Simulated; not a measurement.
# O8As2Cl2Sn4, PBEsol: a self-consistent calculation at fixed positions

Program: an electronic-structure code (development build), plane waves with its own PAW datasets. The cell is a known structure type with other elements put in, then strained and with its atoms displaced. It was generated, and needn't be a real material.

## Input

Lengths are in Å, energies in eV and positions fractional. Keys for the starting density, mixing and convergence are left out.

```yaml
crystal:
  lattice:
    - [-13.260196, -0.089302, 0.170465]
    - [-0.059764, 0.023994, 4.674365]
    - [-0.001239, 4.485651, 2.359134]
  atoms:
    - { symbol: O, position: [0.838594, 0.300406, 0.597489] }
    - { symbol: O, position: [0.164437, 0.873093, 0.405496] }
    - { symbol: O, position: [0.659315, 0.290677, 0.591412] }
    - { symbol: O, position: [0.339075, 0.889768, 0.401954] }
    - { symbol: O, position: [0.755303, 0.9394, 0.069117] }
    - { symbol: O, position: [0.242095, 0.986081, 0.920495] }
    - { symbol: As, position: [0.742158, 0.072235, 0.735998] }
    - { symbol: As, position: [0.247835, 0.804187, 0.251988] }
    - { symbol: Cl, position: [0.00027, 0.462634, 0.005866] }
    - { symbol: Cl, position: [0.497614, 0.514321, 0.001222] }
    - { symbol: O, position: [0.754273, 0.762323, 0.628659] }
    - { symbol: O, position: [0.245366, 0.430502, 0.346425] }
    - { symbol: Sn, position: [0.877315, 0.796905, 0.373651] }
    - { symbol: Sn, position: [0.115, 0.161129, 0.641707] }
    - { symbol: Sn, position: [0.609425, 0.780466, 0.414971] }
    - { symbol: Sn, position: [0.388324, 0.202919, 0.590574] }
kpoints:
  mp_grid: { grid: [2, 5, 4], shift: [0.0, 0.0, 0.5] }
magnetization:
  spin_polarized: false
scf:
  occupations: { method: gaussian, width: 0.0998 }
  lower_state_search: "off"
hamiltonian:
  pseudopotentials: { kind: paw }
  xc: pbesol
basis:
  ecutwfc: 420
```

## Result

- Free energy: -40024.9338 eV per cell, -2501.5584 eV per atom (its zero depends on the PAW datasets)
- Energy extrapolated to zero smearing: -40024.9338 eV per cell
- Valence electrons: 148
- k-points at the start of the run: 20
- Spin: not polarised

Electrons near each atom are the smooth valence density's integral over a sphere (radii in Å: O 0.95, As 1.40, Cl 1.28, Sn 1.40). The spheres may overlap, only waves up to 11 Å⁻¹ are summed, and the values aren't ionic charges.

| Atom | Electrons |
|---|---|
| O 1 | 5.89 |
| O 2 | 6.14 |
| O 3 | 6.27 |
| O 4 | 5.91 |
| O 5 | 6.07 |
| O 6 | 6.13 |
| As 7 | 19.06 |
| As 8 | 19.85 |
| Cl 9 | 6.14 |
| Cl 10 | 6.14 |
| O 11 | 5.80 |
| O 12 | 5.95 |
| Sn 13 | 12.32 |
| Sn 14 | 12.12 |
| Sn 15 | 12.11 |
| Sn 16 | 12.04 |

Long-wave Fourier components of the smooth valence density, as its integral over the cell times exp(-iG·r), in electrons:

| h k l | d, Å | Re | Im |
|---|---|---|---|
| 1 0 0 | 13.256 | -0.67 | 0.08 |
| 2 0 0 | 6.628 | -40.7 | -1.42 |
| 0 0 1 | 4.473 | -37.4 | 0.29 |
| 3 0 0 | 4.419 | -3.68 | -0.36 |
| 1 0 -1 | 4.256 | 23.5 | -1.99 |
| 1 0 1 | 4.221 | -15.9 | -2.29 |
| 0 1 1 | 4.160 | 31.6 | 7.88 |
| 0 1 0 | 4.125 | 28.1 | 8.77 |
| 1 1 1 | 3.988 | 8.60 | -1.59 |
| 1 1 0 | 3.971 | -0.95 | -0.39 |
| 1 -1 -1 | 3.950 | -4.84 | 0.97 |
| 1 -1 0 | 3.906 | 4.48 | 0.69 |
| 2 0 -1 | 3.731 | 5.99 | -1.34 |
| 2 0 1 | 3.685 | 15.8 | 0.51 |

This state isn't known to be the ground state.
